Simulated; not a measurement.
# Pr2Sr2Te4, PBE +U: a self-consistent calculation at fixed positions

Program: an electronic-structure code (development build), plane waves with its own PAW datasets. The cell is a known structure type with other elements put in, at an estimated volume. It was generated, and needn't be a real material.

## Input

Lengths are in Å, energies in eV and positions fractional. Keys for the starting density, mixing and convergence are left out.

```yaml
crystal:
  lattice:
    - [4.54960711, 0.0, 0.0]
    - [-2.27480305, 3.94007608, 0.0]
    - [0.0, -5.25342809, 16.09660077]
  atoms:
    - { symbol: Pr, position: [0.0, 0.0, 0.0], spin: 2.0 }
    - { symbol: Pr, position: [0.0, 0.0, 0.5], spin: -2.0 }
    - { symbol: Sr, position: [0.5, 0.0, 0.25] }
    - { symbol: Sr, position: [0.5, 0.0, 0.75] }
    - { symbol: Te, position: [0.26121, 0.52242, 0.391815] }
    - { symbol: Te, position: [0.26121, 0.52242, 0.891815] }
    - { symbol: Te, position: [0.73879, 0.47758, 0.108185] }
    - { symbol: Te, position: [0.73879, 0.47758, 0.608185] }
kpoints:
  mp_grid: { grid: [5, 5, 2], shift: [0.0, 0.5, 0.0] }
magnetization:
  spin_polarized: true
scf:
  occupations: { method: gaussian, width: 0.0343 }
hamiltonian:
  pseudopotentials: { kind: paw }
  xc: pbe
  hubbard:
    projectors: all-electron-ortho-atomic
    sites: [{ species: Pr, l: f, u: 5.13, j: 0.49 }]
basis:
  ecutwfc: 420
```

## Result

- Free energy: -48888.9339 eV per cell, -6111.1167 eV per atom (its zero depends on the PAW datasets)
- Energy extrapolated to zero smearing: -48888.9323 eV per cell
- Valence electrons: 110
- k-points at the start of the run: 26 (the crystal's symmetry wasn't imposed)
- Spin: collinear
- Total spin moment of the cell: about 0.0 μB

Electrons near each atom are the smooth valence density's integral over a sphere (radii in Å: Pr 1.40, Sr 1.40, Te 1.40). The spheres may overlap, only waves up to 11 Å⁻¹ are summed, and the values aren't ionic charges. The spin moments are the program's own, from other spheres that don't overlap.

| Atom | Electrons | Spin moment, μB |
|---|---|---|
| Pr 1 | 10.55 | 2.60 |
| Pr 2 | 10.55 | -2.60 |
| Sr 3 | 7.97 | 0.00 |
| Sr 4 | 7.97 | 0.00 |
| Te 5 | 14.24 | 0.02 |
| Te 6 | 14.24 | -0.02 |
| Te 7 | 14.24 | -0.02 |
| Te 8 | 14.24 | 0.02 |

Long-wave Fourier components of the smooth valence density, as its integral over the cell times exp(-iG·r), in electrons:

| h k l | d, Å | Re | Im |
|---|---|---|---|
| 0 0 2 | 8.048 | 17.8 | 0.00 |
| 0 0 4 | 4.024 | -14.9 | 0.00 |
| 1 0 0 | 3.889 | 0.26 | 0.00 |
| 0 1 -2 | 3.889 | 0.25 | 0.00 |
| 1 -1 0 | 3.889 | 0.25 | 0.00 |
| 0 1 0 | 3.746 | -18.0 | 0.00 |
| 1 0 -2 | 3.746 | -18.0 | 0.00 |
| 1 -1 2 | 3.746 | -18.0 | 0.00 |
| 1 0 2 | 3.299 | 62.4 | 0.00 |
| 1 -1 -2 | 3.299 | 62.4 | 0.00 |
| 0 1 -4 | 3.299 | 62.4 | 0.00 |
| 0 1 2 | 3.053 | -10.7 | 0.00 |
| 1 0 -4 | 3.053 | -10.7 | 0.00 |
| 1 -1 4 | 3.053 | -10.7 | 0.00 |

A later search on this cell and these settings reached a lower state, so the state above isn't the ground state. An open f shell has many self-consistent states, and a run often ends in a higher one.
